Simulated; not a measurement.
# Na6S8Sb2, r2SCAN: a self-consistent calculation at fixed positions

Program: an electronic-structure code (development build), plane waves with its own PAW datasets. The cell is strained, with displaced atoms. It was generated, and needn't be a real material.

## Input

Lengths are in Å, energies in eV and positions fractional. Keys for the starting density, mixing and convergence are left out.

```yaml
crystal:
  lattice:
    - [7.363582, -0.108838, 0.029197]
    - [-0.108838, 6.782704, 0.118765]
    - [0.029703, 0.120825, 7.434103]
  atoms:
    - { symbol: Na, position: [0.009104, 0.50207, 0.066736] }
    - { symbol: Na, position: [0.498104, 0.047053, 0.952392] }
    - { symbol: Na, position: [0.484299, 0.007964, 0.488511] }
    - { symbol: Na, position: [0.012724, 0.523289, 0.550186] }
    - { symbol: Na, position: [0.036319, 0.051745, 0.500031] }
    - { symbol: Na, position: [0.519254, 0.473488, 0.996526] }
    - { symbol: S, position: [0.186588, 0.179938, 0.188974] }
    - { symbol: S, position: [0.134178, 0.785115, 0.820411] }
    - { symbol: S, position: [0.787514, 0.807497, 0.210474] }
    - { symbol: S, position: [0.852869, 0.228474, 0.800074] }
    - { symbol: S, position: [0.724939, 0.294295, 0.354145] }
    - { symbol: S, position: [0.687325, 0.664422, 0.703777] }
    - { symbol: S, position: [0.288834, 0.650815, 0.311362] }
    - { symbol: S, position: [0.361309, 0.303841, 0.710138] }
    - { symbol: Sb, position: [0.950051, 0.032644, 0.000114] }
    - { symbol: Sb, position: [0.514567, 0.497132, 0.504303] }
kpoints:
  mp_grid: { grid: [3, 3, 3], shift: [0.5, 0.0, 0.5] }
magnetization:
  spin_polarized: false
scf:
  occupations: { method: fermi_dirac }
  lower_state_search: "off"
hamiltonian:
  pseudopotentials: { kind: paw }
  xc: r2scan
basis:
  ecutwfc: 500
```

## Result

- Free energy: -29188.7267 eV per cell, -1824.2954 eV per atom (its zero depends on the PAW datasets)
- Energy extrapolated to zero smearing: -29188.7266 eV per cell
- Valence electrons: 132
- k-points at the start of the run: 14
- Spin: not polarised

Electrons near each atom are the smooth valence density's integral over a sphere (radii in Å: Na 1.40, S 1.32, Sb 1.40). The spheres may overlap, only waves up to 11 Å⁻¹ are summed, and the values aren't ionic charges.

| Atom | Electrons |
|---|---|
| Na 1 | 8.30 |
| Na 2 | 8.20 |
| Na 3 | 8.23 |
| Na 4 | 8.26 |
| Na 5 | 8.23 |
| Na 6 | 8.23 |
| S 7 | 5.31 |
| S 8 | 5.24 |
| S 9 | 5.24 |
| S 10 | 5.56 |
| S 11 | 5.32 |
| S 12 | 5.40 |
| S 13 | 5.25 |
| S 14 | 5.48 |
| Sb 15 | 13.33 |
| Sb 16 | 13.36 |

Long-wave Fourier components of the smooth valence density, as the integral over the cell of the density times exp(-iG·r), in electrons:

| h k l | d, Å | Re | Im |
|---|---|---|---|
| 0 0 1 | 7.431 | -1.51 | 2.49 |
| 1 0 0 | 7.361 | 1.79 | 3.73 |
| 0 1 0 | 6.777 | -3.86 | -9.36 |
| 1 0 1 | 5.252 | 12.2 | 0.51 |
| 1 0 -1 | 5.207 | 14.6 | 7.10 |
| 0 1 1 | 5.094 | 13.9 | -2.74 |
| 1 -1 0 | 5.065 | 11.6 | -1.45 |
| 0 1 -1 | 4.925 | 11.1 | -2.23 |
| 1 1 0 | 4.910 | 12.1 | 1.37 |
| 1 -1 -1 | 4.223 | -4.20 | 3.42 |
| 1 1 1 | 4.155 | -0.86 | 7.84 |
| 1 -1 1 | 4.148 | 5.99 | 3.42 |
| 1 1 -1 | 4.041 | 0.71 | 5.72 |
| 0 0 2 | 3.715 | 37.6 | -1.86 |

This state isn't known to be the ground state.
